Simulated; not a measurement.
# Cr2O4, r2SCAN +U: a self-consistent calculation at fixed positions

Program: an electronic-structure code (development build), plane waves with its own PAW datasets. The cell is a known structure type with other elements put in, at an estimated volume. It was generated, and needn't be a real material.

## Input

Lengths are in Å, energies in eV and positions fractional. Keys for the starting density, mixing and convergence are left out.

```yaml
crystal:
  lattice:
    - [4.40464938, 0.0, 0.0]
    - [0.0, 4.40464938, 0.0]
    - [0.0, 0.0, 2.89540365]
  atoms:
    - { symbol: Cr, position: [0.0, 0.0, 0.0], spin: 2.0 }
    - { symbol: Cr, position: [0.5, 0.5, 0.5], spin: -2.0 }
    - { symbol: O, position: [0.304, 0.304, 0.0] }
    - { symbol: O, position: [0.696, 0.696, 0.0] }
    - { symbol: O, position: [0.804, 0.196, 0.5] }
    - { symbol: O, position: [0.196, 0.804, 0.5] }
kpoints:
  mp_grid: { grid: [4, 4, 6], shift: [0.5, 0.5, 0.0] }
magnetization:
  spin_polarized: true
scf:
  occupations: { method: fermi_dirac, width: 0.0351 }
hamiltonian:
  pseudopotentials: { kind: paw }
  xc: r2scan
  hubbard:
    projectors: all-electron-ortho-atomic
    sites: [{ species: Cr, l: d, u_eff: 3.57 }]
basis:
  ecutwfc: 500
```

## Result

- Free energy: -9036.9081 eV per cell, -1506.1513 eV per atom (its zero depends on the PAW datasets)
- Energy extrapolated to zero smearing: -9036.9057 eV per cell
- Valence electrons: 52
- k-points at the start of the run: 24
- Spin: collinear
- Total spin moment of the cell: about -4.0 μB

Electrons near each atom are the smooth valence density's integral over a sphere (radii in Å: Cr 1.40, O 0.95). The spheres may overlap, only waves up to 11 Å⁻¹ are summed, and the values aren't ionic charges. The spin moments are the program's own, from other spheres that don't overlap.

| Atom | Electrons | Spin moment, μB |
|---|---|---|
| Cr 1 | 14.78 | -2.09 |
| Cr 2 | 14.78 | -2.09 |
| O 3 | 5.79 | 0.27 |
| O 4 | 5.79 | 0.27 |
| O 5 | 5.79 | 0.27 |
| O 6 | 5.79 | 0.27 |

Long-wave Fourier components of the smooth valence density, as its integral over the cell times exp(-iG·r), in electrons:

| h k l | d, Å | Re | Im |
|---|---|---|---|
| 1 1 0 | 3.115 | 20.8 | 0.00 |
| 1 -1 0 | 3.115 | 20.8 | 0.00 |
| 0 1 1 | 2.420 | 10.7 | 0.00 |
| 0 1 -1 | 2.420 | 10.7 | 0.00 |
| 1 0 1 | 2.420 | 10.7 | 0.00 |
| 1 0 -1 | 2.420 | 10.7 | 0.00 |
| 0 2 0 | 2.202 | 3.84 | 0.00 |
| 2 0 0 | 2.202 | 3.84 | 0.00 |
| 1 1 1 | 2.121 | -11.7 | 0.00 |
| 1 1 -1 | 2.121 | -11.7 | 0.00 |
| 1 -1 1 | 2.121 | 11.7 | 0.00 |
| 1 -1 -1 | 2.121 | 11.7 | 0.00 |
| 1 2 0 | 1.970 | 7.10 | 0.00 |
| 1 -2 0 | 1.970 | -7.10 | 0.00 |

This state isn't known to be the ground state.
